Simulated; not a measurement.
# Cr2Te6, a composed functional +U: a self-consistent calculation at fixed positions

Program: an electronic-structure code (development build), plane waves with its own PAW datasets. The cell is a known structure type with other elements put in, at an estimated volume. It was generated, and needn't be a real material.

## Input

Lengths are in Å, energies in eV and positions fractional. Keys for the starting density, mixing and convergence are left out.

```yaml
crystal:
  lattice:
    - [6.51957643, 0.0, 0.0]
    - [-3.25978872, 5.64612247, 0.0]
    - [-3.25978872, 1.88204049, 6.01055661]
  atoms:
    - { symbol: Cr, position: [0.0, 0.0, 0.0] }
    - { symbol: Cr, position: [0.5, 0.5, 0.5] }
    - { symbol: Te, position: [0.8919, 0.75, 0.75] }
    - { symbol: Te, position: [0.25, 0.3919, 0.75] }
    - { symbol: Te, position: [0.6081, 0.1081, 0.75] }
    - { symbol: Te, position: [0.1081, 0.25, 0.25] }
    - { symbol: Te, position: [0.75, 0.6081, 0.25] }
    - { symbol: Te, position: [0.3919, 0.8919, 0.25] }
kpoints:
  mp_grid: { grid: [4, 4, 3], shift: [0.0, 0.0, 0.5] }
magnetization:
  spin_polarized: false
scf:
  occupations: { method: fermi_dirac }
  lower_state_search: "off"
hamiltonian:
  pseudopotentials: { kind: paw }
  xc: { exchange: r2scan, correlation: pbe }
  hubbard:
    projectors: all-electron-ortho-atomic
    sites: [{ species: Cr, l: d, u_eff: 3.86 }]
basis:
  ecutwfc: 500
```

## Result

- Free energy: -48719.1172 eV per cell, -6089.8897 eV per atom (its zero depends on the PAW datasets)
- Energy extrapolated to zero smearing: -48718.9752 eV per cell
- Valence electrons: 124
- k-points at the start of the run: 17
- Spin: not polarised

Electrons near each atom are the smooth valence density's integral over a sphere (radii in Å: Cr 1.40, Te 1.40). The spheres may overlap, only waves up to 11 Å⁻¹ are summed, and the values aren't ionic charges.

| Atom | Electrons |
|---|---|
| Cr 1 | 13.61 |
| Cr 2 | 13.61 |
| Te 3 | 14.05 |
| Te 4 | 14.05 |
| Te 5 | 14.06 |
| Te 6 | 14.05 |
| Te 7 | 14.05 |
| Te 8 | 14.06 |

Eigenvalues of the Hubbard occupation matrices (for one spin):

- Cr 1 3d: 0.36 0.37 0.56 0.68 0.69
- Cr 2 3d: 0.36 0.37 0.56 0.68 0.69

Long-wave Fourier components of the smooth valence density, as its integral over the cell times exp(-iG·r), in electrons:

| h k l | d, Å | Re | Im |
|---|---|---|---|
| 0 1 1 | 4.785 | 29.9 | 0.00 |
| 1 0 -1 | 4.785 | 29.9 | 0.00 |
| 1 -1 0 | 4.785 | 29.8 | 0.00 |
| 0 1 -1 | 3.523 | 15.3 | 0.00 |
| 1 0 1 | 3.523 | 15.3 | 0.00 |
| 1 -1 -2 | 3.523 | 15.3 | 0.00 |
| 1 -2 -1 | 3.260 | -9.58 | 0.00 |
| 1 1 0 | 3.260 | -9.58 | 0.00 |
| 2 -1 -1 | 3.260 | -9.58 | 0.00 |
| 0 0 2 | 3.005 | -37.4 | 0.00 |
| 1 -2 -2 | 2.865 | 45.4 | 0.00 |
| 1 1 1 | 2.865 | -45.4 | 0.00 |
| 1 1 -1 | 2.865 | 45.4 | 0.00 |
| 1 -2 0 | 2.865 | -45.4 | 0.00 |

A later search on this cell and these settings reached a state 116 meV per atom lower, so the state above isn't the ground state.
